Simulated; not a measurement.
# FePd, r2SCAN: a self-consistent calculation at fixed positions

Program: an electronic-structure code (development build), plane waves with its own PAW datasets. The cell is a known structure type with other elements put in, at an estimated volume. It was generated, and needn't be a real material.

## Input

Lengths are in Å, energies in eV and positions fractional. Keys for the starting density, mixing and convergence are left out.

```yaml
crystal:
  lattice:
    - [2.686465, 0.0, 0.0]
    - [0.0, 2.686465, 0.0]
    - [0.0, 0.0, 3.669415]
  atoms:
    - { symbol: Fe, position: [0.0, 0.0, 0.0] }
    - { symbol: Pd, position: [0.5, 0.5, 0.5] }
kpoints:
  mp_grid: { grid: [7, 7, 5], shift: [0.0, 0.0, 0.0] }
magnetization:
  spin_polarized: false
scf:
  occupations: { method: fermi_dirac }
  lower_state_search: "off"
hamiltonian:
  pseudopotentials: { kind: paw }
  xc: r2scan
basis:
  ecutwfc: 500
```

## Result

- Free energy: -11470.2216 eV per cell, -5735.1108 eV per atom (its zero depends on the PAW datasets)
- Energy extrapolated to zero smearing: -11470.1501 eV per cell
- Valence electrons: 34
- k-points at the start of the run: 30
- Spin: not polarised

Electrons near each atom are the smooth valence density's integral over a sphere (radii in Å: Fe 1.40, Pd 1.40). The spheres may overlap, only waves up to 11 Å⁻¹ are summed, and the values aren't ionic charges.

| Atom | Electrons |
|---|---|
| Fe 1 | 15.71 |
| Pd 2 | 17.53 |

Long-wave Fourier components of the smooth valence density, as its integral over the cell times exp(-iG·r), in electrons:

| h k l | d, Å | Re | Im |
|---|---|---|---|
| 0 0 1 | 3.669 | -0.68 | 0.00 |
| 0 1 0 | 2.687 | 0.10 | 0.00 |
| 1 0 0 | 2.687 | 0.10 | 0.00 |
| 0 1 1 | 2.168 | 17.3 | 0.00 |
| 0 1 -1 | 2.168 | 17.3 | 0.00 |
| 1 0 1 | 2.168 | 17.3 | 0.00 |
| 1 0 -1 | 2.168 | 17.3 | 0.00 |
| 1 1 0 | 1.900 | 14.7 | 0.00 |
| 1 -1 0 | 1.900 | 14.7 | 0.00 |
| 0 0 2 | 1.835 | 14.1 | 0.00 |
| 1 1 1 | 1.687 | 1.49 | 0.00 |
| 1 1 -1 | 1.687 | 1.49 | 0.00 |
| 1 -1 1 | 1.687 | 1.49 | 0.00 |
| 1 -1 -1 | 1.687 | 1.49 | 0.00 |

This state isn't known to be the ground state.
